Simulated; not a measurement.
# Cu4O2Cl3, PBEsol: a self-consistent calculation at fixed positions

Program: an electronic-structure code (development build), plane waves with its own PAW datasets. The cell is a crystal's, with a point defect. It was generated, and needn't be a real material.

## Input

Lengths are in Å, energies in eV and positions fractional. Keys for the starting density, mixing and convergence are left out.

```yaml
crystal:
  lattice:
    - [0.031438, 4.862141, 3.582743]
    - [-0.042965, -4.775713, 3.471516]
    - [4.923694, -0.005641, -3.534621]
  atoms:
    - { symbol: Cu, position: [0.001649, 0.981876, 0.980178] }
    - { symbol: Cu, position: [0.483233, 0.988199, 0.49784] }
    - { symbol: Cu, position: [0.494014, 0.006702, 0.981776] }
    - { symbol: Cu, position: [0.523298, 0.512316, 0.524386] }
    - { symbol: O, position: [0.364779, 0.120183, 0.255847] }
    - { symbol: O, position: [0.654302, 0.893788, 0.762796] }
    - { symbol: Cl, position: [0.65915, 0.41411, 0.833101] }
    - { symbol: Cl, position: [0.929784, 0.193398, 0.378838] }
    - { symbol: Cl, position: [0.311475, 0.560069, 0.155401] }
kpoints:
  mp_grid: { grid: [4, 4, 4], shift: [0.5, 0.0, 0.0] }
magnetization:
  spin_polarized: false
scf:
  occupations: { method: gaussian, width: 0.1431 }
  lower_state_search: "off"
hamiltonian:
  pseudopotentials: { kind: paw }
  xc: pbesol
basis:
  ecutwfc: 420
```

## Result

- Free energy: -30657.1527 eV per cell, -3406.3503 eV per atom (its zero depends on the PAW datasets)
- Energy extrapolated to zero smearing: -30657.0992 eV per cell
- Valence electrons: 109
- k-points at the start of the run: 32
- Spin: not polarised

Electrons near each atom are the smooth valence density's integral over a sphere (radii in Å: Cu 1.40, O 0.95, Cl 1.28). The spheres may overlap, only waves up to 11 Å⁻¹ are summed, and the values aren't ionic charges.

| Atom | Electrons |
|---|---|
| Cu 1 | 18.73 |
| Cu 2 | 18.93 |
| Cu 3 | 18.41 |
| Cu 4 | 18.96 |
| O 5 | 5.60 |
| O 6 | 5.67 |
| Cl 7 | 6.29 |
| Cl 8 | 6.16 |
| Cl 9 | 6.20 |

Long-wave Fourier components of the smooth valence density, as its integral over the cell times exp(-iG·r), in electrons:

| h k l | d, Å | Re | Im |
|---|---|---|---|
| 1 0 0 | 4.982 | -40.1 | 2.18 |
| 1 0 -1 | 4.954 | 42.3 | 2.72 |
| 0 0 1 | 4.918 | 1.97 | 2.71 |
| 0 1 -1 | 4.909 | 33.7 | 2.20 |
| 0 1 0 | 4.860 | 34.0 | -2.53 |
| 1 -1 0 | 4.817 | 0.18 | 0.33 |
| 1 1 -1 | 3.526 | 0.83 | 9.21 |
| 1 -1 1 | 3.468 | 1.41 | -0.60 |
| 1 -1 -1 | 3.415 | -0.36 | -6.89 |
| 2 0 -1 | 2.878 | -17.6 | -4.28 |
| 1 1 -2 | 2.870 | 0.90 | -2.65 |
| 1 1 0 | 2.861 | -1.06 | -4.63 |
| 1 0 1 | 2.857 | 13.3 | -6.13 |
| 0 1 -2 | 2.847 | 18.9 | -9.96 |

This state isn't known to be the ground state.
